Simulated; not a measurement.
# Gd2Si4Rh4, r2SCAN: a self-consistent calculation at fixed positions

Program: an electronic-structure code (development build), plane waves with its own PAW datasets. The cell is a known structure type with other elements put in, at an estimated volume. It was generated, and needn't be a real material.

## Input

Lengths are in Å, energies in eV and positions fractional. Keys for the starting density, mixing and convergence are left out.

```yaml
crystal:
  lattice:
    - [2.02410521, 6.07231662, -5.02917353]
    - [4.04821141, 0.0, 0.0]
    - [-2.02410521, 2.0241062, 5.02917353]
  atoms:
    - { symbol: Gd, position: [0.0, 0.0, 0.0] }
    - { symbol: Gd, position: [0.5, 0.0, 0.5] }
    - { symbol: Si, position: [0.3135, 0.373, 0.0595] }
    - { symbol: Si, position: [0.8135, 0.373, 0.5595] }
    - { symbol: Si, position: [0.1865, 0.627, 0.4405] }
    - { symbol: Si, position: [0.6865, 0.627, 0.9405] }
    - { symbol: Rh, position: [0.125, 0.25, 0.625] }
    - { symbol: Rh, position: [0.625, 0.25, 0.125] }
    - { symbol: Rh, position: [0.375, 0.75, 0.875] }
    - { symbol: Rh, position: [0.875, 0.75, 0.375] }
kpoints:
  mp_grid: { grid: [3, 5, 4], shift: [0.5, 0.0, 0.5] }
magnetization:
  spin_polarized: true
scf:
  occupations: { method: gaussian, width: 0.0782 }
hamiltonian:
  pseudopotentials: { kind: paw }
  xc: r2scan
basis:
  ecutwfc: 500
```

## Result

- Free energy: -46921.4399 eV per cell, -4692.1440 eV per atom (its zero depends on the PAW datasets)
- Energy extrapolated to zero smearing: -46921.4346 eV per cell
- Valence electrons: 120
- k-points at the start of the run: 30
- Spin: collinear
- Total spin moment of the cell: about 14.4 μB

Electrons near each atom are the smooth valence density's integral over a sphere (radii in Å: Gd 1.40, Si 1.40, Rh 1.40). The spheres may overlap, only waves up to 11 Å⁻¹ are summed, and the values aren't ionic charges. The spin moments are the program's own, from other spheres that don't overlap.

| Atom | Electrons | Spin moment, μB |
|---|---|---|
| Gd 1 | 15.68 | 7.09 |
| Gd 2 | 15.68 | 7.09 |
| Si 3 | 3.92 | -0.01 |
| Si 4 | 3.92 | -0.01 |
| Si 5 | 3.92 | -0.01 |
| Si 6 | 3.92 | -0.01 |
| Rh 7 | 16.66 | 0.01 |
| Rh 8 | 16.66 | 0.01 |
| Rh 9 | 16.66 | 0.01 |
| Rh 10 | 16.66 | 0.01 |

Long-wave Fourier components of the smooth valence density, as its integral over the cell times exp(-iG·r), in electrons:

| h k l | d, Å | Re | Im |
|---|---|---|---|
| 1 0 -1 | 5.029 | -28.8 | 0.00 |
| 1 0 1 | 3.756 | 19.6 | 0.00 |
| 0 1 0 | 3.756 | 19.6 | 0.00 |
| 1 1 -1 | 3.756 | 19.6 | 0.00 |
| 2 0 0 | 3.756 | 19.6 | 0.00 |
| 1 -1 1 | 2.862 | -17.7 | 0.00 |
| 2 1 0 | 2.862 | -17.8 | 0.00 |
| 0 0 2 | 2.582 | 19.8 | 0.00 |
| 1 -1 -1 | 2.582 | 19.8 | 0.00 |
| 2 1 -2 | 2.582 | 19.8 | 0.00 |
| 3 0 -1 | 2.582 | 19.8 | 0.00 |
| 2 0 -2 | 2.515 | 51.0 | 0.00 |
| 0 1 -2 | 2.488 | 52.7 | 0.00 |
| 1 1 1 | 2.488 | 52.7 | 0.00 |

This state isn't known to be the ground state.
